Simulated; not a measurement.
# Li4Zn2Ga2Se8, r2SCAN: a self-consistent calculation at fixed positions

Program: an electronic-structure code (development build), plane waves with its own PAW datasets. The cell is a known structure type with other elements put in, then strained and with its atoms displaced. It was generated, and needn't be a real material.

## Input

Lengths are in Å, energies in eV and positions fractional. Keys for the starting density, mixing and convergence are left out.

```yaml
crystal:
  lattice:
    - [6.586484, -0.010885, 0.135878]
    - [-0.011396, 6.919314, -0.02617]
    - [0.161845, -0.031435, 8.389805]
  atoms:
    - { symbol: Li, position: [0.029546, 0.833508, 0.897154] }
    - { symbol: Li, position: [0.536803, 0.116465, 0.413908] }
    - { symbol: Li, position: [0.528644, 0.698464, 0.148283] }
    - { symbol: Li, position: [0.038052, 0.320374, 0.573559] }
    - { symbol: Zn, position: [0.530401, 0.689018, 0.649133] }
    - { symbol: Zn, position: [0.050406, 0.319708, 0.148258] }
    - { symbol: Ga, position: [0.034864, 0.810279, 0.387961] }
    - { symbol: Ga, position: [0.503652, 0.16797, 0.885729] }
    - { symbol: Se, position: [0.666551, 0.338008, 0.659922] }
    - { symbol: Se, position: [0.138947, 0.683852, 0.149862] }
    - { symbol: Se, position: [0.689004, 0.854207, 0.885187] }
    - { symbol: Se, position: [0.158498, 0.11258, 0.384307] }
    - { symbol: Se, position: [0.655111, 0.803536, 0.424082] }
    - { symbol: Se, position: [0.125155, 0.189394, 0.897031] }
    - { symbol: Se, position: [0.129471, 0.704601, 0.648078] }
    - { symbol: Se, position: [0.683006, 0.317135, 0.137367] }
kpoints:
  mp_grid: { grid: [3, 3, 2], shift: [0.5, 0.0, 0.5] }
magnetization:
  spin_polarized: false
scf:
  occupations: { method: fermi_dirac, width: 0.0102 }
  lower_state_search: "off"
hamiltonian:
  pseudopotentials: { kind: paw }
  xc: r2scan
basis:
  ecutwfc: 500
```

## Result

- Free energy: -58889.4023 eV per cell, -3680.5876 eV per atom (its zero depends on the PAW datasets)
- Energy extrapolated to zero smearing: -58889.4005 eV per cell
- Valence electrons: 190
- k-points at the start of the run: 9
- Spin: not polarised

Electrons near each atom are the smooth valence density's integral over a sphere (radii in Å: Li 1.40, Zn 1.40, Ga 1.40, Se 1.40). The spheres may overlap, only waves up to 11 Å⁻¹ are summed, and the values aren't ionic charges.

| Atom | Electrons |
|---|---|
| Li 1 | 3.11 |
| Li 2 | 2.78 |
| Li 3 | 2.61 |
| Li 4 | 2.80 |
| Zn 5 | 11.34 |
| Zn 6 | 11.29 |
| Ga 7 | 12.33 |
| Ga 8 | 11.90 |
| Se 9 | 15.01 |
| Se 10 | 15.14 |
| Se 11 | 15.06 |
| Se 12 | 15.22 |
| Se 13 | 15.24 |
| Se 14 | 15.03 |
| Se 15 | 15.04 |
| Se 16 | 14.95 |

Long-wave Fourier components of the smooth valence density, as its integral over the cell times exp(-iG·r), in electrons:

| h k l | d, Å | Re | Im |
|---|---|---|---|
| 0 0 1 | 8.384 | -0.76 | 2.72 |
| 0 1 0 | 6.919 | 9.44 | 5.59 |
| 1 0 0 | 6.583 | 10.2 | 3.61 |
| 0 1 -1 | 5.356 | -0.70 | -30.2 |
| 0 1 1 | 5.317 | -2.79 | -29.3 |
| 1 0 1 | 5.281 | -10.5 | -24.3 |
| 1 0 -1 | 5.080 | 11.3 | 25.6 |
| 1 -1 0 | 4.777 | -0.21 | -8.54 |
| 1 1 0 | 4.762 | 1.72 | -1.42 |
| 1 -1 1 | 4.213 | -12.8 | 10.5 |
| 0 0 2 | 4.192 | -1.34 | 1.68 |
| 1 1 1 | 4.184 | -13.8 | 5.46 |
| 1 1 -1 | 4.099 | -5.77 | 10.0 |
| 1 -1 -1 | 4.091 | -7.96 | 4.68 |

This state isn't known to be the ground state.
